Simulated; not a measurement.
# ZrCd, PBE: a self-consistent calculation at fixed positions

Program: an electronic-structure code (development build), plane waves with its own PAW datasets. The cell is a known structure type with other elements put in, then strained and with its atoms displaced. It was generated, and needn't be a real material.

## Input

Lengths are in Å, energies in eV and positions fractional. Keys for the starting density, mixing and convergence are left out.

```yaml
crystal:
  lattice:
    - [0.03211, 2.858663, 2.778489]
    - [2.933943, -0.043535, 2.854134]
    - [2.858194, 2.858559, 0.032214]
  atoms:
    - { symbol: Zr, position: [0.945954, 0.071458, 0.012169] }
    - { symbol: Cd, position: [0.504953, 0.549717, 0.465585] }
kpoints:
  mp_grid: { grid: [6, 5, 6], shift: [0.0, 0.0, 0.0] }
magnetization:
  spin_polarized: false
scf:
  occupations: { method: gaussian, width: 0.1445 }
  lower_state_search: "off"
hamiltonian:
  pseudopotentials: { kind: paw }
  xc: pbe
basis:
  ecutwfc: 420
```

## Result

- Free energy: -12437.1911 eV per cell, -6218.5956 eV per atom (its zero depends on the PAW datasets)
- Energy extrapolated to zero smearing: -12437.1758 eV per cell
- Valence electrons: 32
- k-points at the start of the run: 92
- Spin: not polarised

Electrons near each atom are the smooth valence density's integral over a sphere (radii in Å: Zr 1.40, Cd 1.40). The spheres may overlap, only waves up to 11 Å⁻¹ are summed, and the values aren't ionic charges.

| Atom | Electrons |
|---|---|
| Zr 1 | 9.94 |
| Cd 2 | 19.07 |

Long-wave Fourier components of the smooth valence density, as its integral over the cell times exp(-iG·r), in electrons:

| h k l | d, Å | Re | Im |
|---|---|---|---|
| 0 1 0 | 3.369 | -7.77 | 1.55 |
| 1 1 1 | 3.302 | -7.79 | 0.61 |
| 0 0 1 | 3.252 | -7.46 | -3.54 |
| 1 0 0 | 3.251 | -8.13 | 2.59 |
| 1 0 1 | 2.880 | 18.1 | 3.83 |
| 0 1 1 | 2.878 | 17.7 | -3.99 |
| 1 1 0 | 2.799 | 17.3 | -4.89 |
| 1 -1 0 | 2.051 | 11.5 | 5.03 |
| 1 2 1 | 2.045 | 11.2 | -6.01 |
| 0 1 -1 | 2.022 | 11.1 | -5.89 |
| 1 1 2 | 2.021 | 12.5 | -0.03 |
| 2 1 1 | 1.992 | 12.2 | -0.95 |
| 1 0 -1 | 1.970 | 11.6 | -0.94 |
| 0 2 1 | 1.759 | -5.68 | 1.07 |

This state isn't known to be the ground state.
